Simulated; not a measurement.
# LaAs, a composed functional with spin-orbit coupling: a self-consistent calculation at fixed positions

Program: an electronic-structure code (development build), plane waves with its own PAW datasets. The cell is a known structure type with other elements put in, at an estimated volume. It was generated, and needn't be a real material.

## Input

Lengths are in Å, energies in eV and positions fractional. Keys for the starting density, mixing and convergence are left out.

```yaml
crystal:
  lattice:
    - [0.0, 3.001514, 3.001514]
    - [3.001514, 0.0, 3.001514]
    - [3.001514, 3.001514, 0.0]
  atoms:
    - { symbol: La, position: [0.0, 0.0, 0.0] }
    - { symbol: As, position: [0.5, 0.5, 0.5] }
kpoints:
  mp_grid: { grid: [3, 3, 3], shift: [0, 0, 0] }
magnetization:
  noncollinear: true
  spin_orbit: true
scf:
  occupations: { method: methfessel_paxton, width: 0.0451 }
hamiltonian:
  pseudopotentials: { kind: paw_fr }
  xc:
    exchange: pbe
    correlation: pbe
    exx: { coeff: 0.192, omega: 0.135 }
basis:
  ecutwfc: 420
```

## Result

The hybrid ran on the mesh above. Its free energy and density were then corrected to a 5×5×5 mesh, by adding the change that a PBE run showed between the two meshes.

- Free energy: -11113.3493 eV per cell, -5556.6747 eV per atom (its zero depends on the PAW datasets)
- Valence electrons: 26
- k-points at the start of the run: 4
- Spin: spinor wavefunctions, with every site's spin moment under 0.01 μB

Electrons near each atom are the smooth valence density's integral over a sphere (radii in Å: La 1.40, As 1.40). The spheres may overlap, only waves up to 11 Å⁻¹ are summed, and the values aren't ionic charges.

| Atom | Electrons |
|---|---|
| La 1 | 8.20 |
| As 2 | 14.28 |

Long-wave Fourier components of the smooth valence density, as its integral over the cell times exp(-iG·r), in electrons:

| h k l | d, Å | Re | Im |
|---|---|---|---|
| 0 1 0 | 3.466 | -6.13 | 0.00 |
| 1 0 0 | 3.466 | -6.13 | 0.00 |
| 1 1 1 | 3.466 | -6.13 | 0.00 |
| 0 0 1 | 3.466 | -6.13 | 0.00 |
| 0 1 1 | 3.002 | 14.1 | 0.00 |
| 1 0 1 | 3.002 | 14.1 | 0.00 |
| 1 1 0 | 3.002 | 14.1 | 0.00 |
| 0 1 -1 | 2.122 | 9.29 | 0.00 |
| 1 0 -1 | 2.122 | 9.29 | 0.00 |
| 1 1 2 | 2.122 | 9.29 | 0.00 |
| 1 2 1 | 2.122 | 9.29 | 0.00 |
| 1 -1 0 | 2.122 | 9.29 | 0.00 |
| 2 1 1 | 2.122 | 9.29 | 0.00 |
| 2 2 1 | 1.810 | -5.43 | 0.00 |

This state isn't known to be the ground state.
